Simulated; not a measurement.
# Cr3B4, PBE: a self-consistent calculation at fixed positions

Program: an electronic-structure code (development build), plane waves with its own PAW datasets. The cell is a crystal's, with a point defect. It was generated, and needn't be a real material.

## Input

Lengths are in Å, energies in eV and positions fractional. Keys for the starting density, mixing and convergence are left out.

```yaml
crystal:
  lattice:
    - [3.058235, 0.013535, 0.013813]
    - [0.03638, 8.207047, -0.005023]
    - [0.01372, -0.001856, 3.037794]
  atoms:
    - { symbol: Cr, position: [0.050208, 0.304203, 0.022106] }
    - { symbol: Cr, position: [0.977129, 0.683059, 0.995204] }
    - { symbol: B, position: [0.520339, 0.224362, 0.496421] }
    - { symbol: B, position: [0.47906, 0.79062, 0.522555] }
    - { symbol: B, position: [0.982473, 0.095062, 0.52127] }
    - { symbol: B, position: [0.040415, 0.893961, 0.499884] }
    - { symbol: Cr, position: [0.507145, 0.001187, 0.016546] }
kpoints:
  mp_grid: { grid: [6, 3, 6], shift: [0.0, 0.0, 0.5] }
magnetization:
  spin_polarized: false
scf:
  occupations: { method: fermi_dirac }
  lower_state_search: "off"
hamiltonian:
  pseudopotentials: { kind: paw }
  xc: pbe
basis:
  ecutwfc: 420
```

## Result

- Free energy: -10755.6199 eV per cell, -1536.5171 eV per atom (its zero depends on the PAW datasets)
- Energy extrapolated to zero smearing: -10755.4785 eV per cell
- Valence electrons: 54
- k-points at the start of the run: 54
- Spin: not polarised

Electrons near each atom are the smooth valence density's integral over a sphere (radii in Å: Cr 1.40, B 1.15). The spheres may overlap, only waves up to 11 Å⁻¹ are summed, and the values aren't ionic charges.

| Atom | Electrons |
|---|---|
| Cr 1 | 13.45 |
| Cr 2 | 13.28 |
| B 3 | 3.06 |
| B 4 | 3.21 |
| B 5 | 3.38 |
| B 6 | 3.53 |
| Cr 7 | 13.92 |

Long-wave Fourier components of the smooth valence density, as its integral over the cell times exp(-iG·r), in electrons:

| h k l | d, Å | Re | Im |
|---|---|---|---|
| 0 1 0 | 8.207 | 8.82 | -0.40 |
| 0 2 0 | 4.103 | -7.38 | -0.99 |
| 1 0 0 | 3.058 | 8.76 | -1.40 |
| 0 0 1 | 3.038 | 22.4 | -1.65 |
| 1 1 0 | 2.874 | -17.1 | 0.84 |
| 1 -1 0 | 2.857 | -10.7 | 0.43 |
| 0 1 -1 | 2.850 | 1.50 | 0.13 |
| 0 1 1 | 2.848 | -1.66 | -0.81 |
| 0 3 0 | 2.736 | 22.4 | 1.82 |
| 1 2 0 | 2.462 | -14.2 | 0.38 |
| 0 2 -1 | 2.443 | -3.44 | -1.17 |
| 1 -2 0 | 2.442 | -19.9 | 2.68 |
| 0 2 1 | 2.440 | -1.64 | -1.53 |
| 1 0 1 | 2.165 | 6.29 | -0.67 |

This state isn't known to be the ground state.
